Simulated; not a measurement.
# Ni2Si2Yb, LDA with spin-orbit coupling: a self-consistent calculation at fixed positions

Program: an electronic-structure code (development build), plane waves with its own PAW datasets. The cell matches entry 1537821 of the Crystallography Open Database, at 1.030 times its volume per atom.

## Input

Lengths are in Å, energies in eV and positions fractional. Keys for the starting density, mixing and convergence are left out.

```yaml
crystal:
  lattice:
    - [0.0, 3.93923, 0.0]
    - [3.93923, 0.0, 0.0]
    - [1.969615, 1.969615, -4.804345]
  atoms:
    - { symbol: Ni, position: [0.75, 0.25, 0.5], spin: 2, spin_axis: [0.35467, 0.35467, -0.86511] }
    - { symbol: Ni, position: [0.25, 0.75, 0.5], spin: 2, spin_axis: [0.35467, 0.35467, -0.86511] }
    - { symbol: Si, position: [0.375, 0.375, 0.25] }
    - { symbol: Si, position: [0.625, 0.625, 0.75] }
    - { symbol: Yb, position: [0.0, 0.0, 0.0], spin: 1, spin_axis: [0.35467, 0.35467, -0.86511] }
kpoints:
  mp_grid: { grid: [5, 5, 4], shift: [0.5, 0.5, 0.5] }
magnetization:
  noncollinear: true
  spin_orbit: true
scf:
  occupations: { method: fermi_dirac }
hamiltonian:
  pseudopotentials: { kind: paw_fr }
  xc: lda
basis:
  ecutwfc: 420
```

## Result

- Free energy: -26344.7969 eV per cell, -5268.9594 eV per atom (its zero depends on the PAW datasets)
- Energy extrapolated to zero smearing: -26344.6824 eV per cell
- Valence electrons: 68
- k-points at the start of the run: 30
- Spin: spinor wavefunctions, with every site's spin moment under 0.01 μB

Electrons near each atom are the smooth valence density's integral over a sphere (radii in Å: Ni 1.38, Si 1.40, Yb 1.40). The spheres may overlap, only waves up to 11 Å⁻¹ are summed, and the values aren't ionic charges.

| Atom | Electrons |
|---|---|
| Ni 1 | 18.01 |
| Ni 2 | 18.01 |
| Si 3 | 3.74 |
| Si 4 | 3.74 |
| Yb 5 | 22.10 |

Long-wave Fourier components of the smooth valence density, as its integral over the cell times exp(-iG·r), in electrons:

| h k l | d, Å | Re | Im |
|---|---|---|---|
| 0 0 1 | 4.804 | -11.8 | 0.00 |
| 0 1 0 | 3.645 | 15.8 | 0.00 |
| 0 1 1 | 3.645 | 15.8 | 0.00 |
| 1 0 0 | 3.645 | 15.8 | 0.00 |
| 1 0 1 | 3.645 | 15.8 | 0.00 |
| 1 1 1 | 2.785 | -8.93 | 0.00 |
| 1 -1 0 | 2.785 | -8.93 | 0.00 |
| 0 1 2 | 2.485 | 15.1 | 0.00 |
| 0 1 -1 | 2.485 | 15.1 | 0.00 |
| 1 0 2 | 2.485 | 15.1 | 0.00 |
| 1 0 -1 | 2.485 | 15.1 | 0.00 |
| 1 1 0 | 2.410 | 38.1 | 0.00 |
| 1 1 2 | 2.410 | 38.1 | 0.00 |
| 1 -1 1 | 2.410 | 38.1 | 0.00 |

This state isn't known to be the ground state.
